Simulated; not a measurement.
# Cu4Si4Ho2Nd2, r2SCAN: a self-consistent calculation at fixed positions

Program: an electronic-structure code (development build), plane waves with its own PAW datasets. The cell is a stack of two films. It was generated, and needn't be a real material.

## Input

Lengths are in Å, energies in eV and positions fractional. Keys for the starting density, mixing and convergence are left out.

```yaml
crystal:
  lattice:
    - [4.184251, 0.003002, 0.009545]
    - [0.005459, 7.590621, 0.003091]
    - [0.018731, 0.003337, 8.227461]
  atoms:
    - { symbol: Cu, position: [0.218387, 0.175853, 0.333608] }
    - { symbol: Cu, position: [0.225572, 0.691131, 0.059826] }
    - { symbol: Si, position: [0.211972, 0.684521, 0.36225] }
    - { symbol: Si, position: [0.262472, 0.175432, 0.081999] }
    - { symbol: Ho, position: [0.741686, 0.919644, 0.203993] }
    - { symbol: Ho, position: [0.712125, 0.417813, 0.191352] }
    - { symbol: Nd, position: [0.31962, 0.343753, 0.696549] }
    - { symbol: Nd, position: [0.362205, 0.80477, 0.687867] }
    - { symbol: Cu, position: [0.833125, 0.073943, 0.539315] }
    - { symbol: Cu, position: [0.834547, 0.572474, 0.843746] }
    - { symbol: Si, position: [0.864182, 0.553224, 0.542248] }
    - { symbol: Si, position: [0.866229, 0.073578, 0.869722] }
kpoints:
  mp_grid: { grid: [4, 3, 3], shift: [0.5, 0.0, 0.0] }
magnetization:
  spin_polarized: false
scf:
  occupations: { method: fermi_dirac, width: 0.068 }
  lower_state_search: standard
hamiltonian:
  pseudopotentials: { kind: paw }
  xc: r2scan
basis:
  ecutwfc: 500
```

## Result

- Free energy: -66422.9754 eV per cell, -5535.2480 eV per atom (its zero depends on the PAW datasets)
- Energy extrapolated to zero smearing: -66422.5440 eV per cell
- Valence electrons: 162
- k-points at the start of the run: 18
- Spin: not polarised

Electrons near each atom are the smooth valence density's integral over a sphere (radii in Å: Cu 1.40, Si 1.40, Ho 1.40, Nd 1.40). The spheres may overlap, only waves up to 11 Å⁻¹ are summed, and the values aren't ionic charges.

| Atom | Electrons |
|---|---|
| Cu 1 | 18.72 |
| Cu 2 | 18.43 |
| Si 3 | 3.35 |
| Si 4 | 3.56 |
| Ho 5 | 18.90 |
| Ho 6 | 18.89 |
| Nd 7 | 11.53 |
| Nd 8 | 11.52 |
| Cu 9 | 18.35 |
| Cu 10 | 18.48 |
| Si 11 | 3.44 |
| Si 12 | 3.09 |

Long-wave Fourier components of the smooth valence density, as its integral over the cell times exp(-iG·r), in electrons:

| h k l | d, Å | Re | Im |
|---|---|---|---|
| 0 0 1 | 8.227 | 3.84 | -17.5 |
| 0 1 0 | 7.591 | -1.02 | 1.38 |
| 0 1 1 | 5.581 | -39.6 | 12.4 |
| 0 1 -1 | 5.577 | -16.6 | 42.7 |
| 1 0 0 | 4.184 | 11.1 | 11.9 |
| 0 0 2 | 4.114 | -24.4 | -19.9 |
| 0 2 0 | 3.795 | 4.79 | -14.9 |
| 1 0 1 | 3.736 | 2.37 | 3.18 |
| 1 0 -1 | 3.723 | -5.65 | -0.63 |
| 1 1 0 | 3.667 | 3.38 | 0.10 |
| 1 -1 0 | 3.662 | 1.95 | 1.85 |
| 0 1 2 | 3.618 | 20.1 | 1.51 |
| 0 1 -2 | 3.615 | -1.42 | 13.9 |
| 0 2 1 | 3.447 | 8.76 | 7.22 |

This state isn't known to be the ground state.
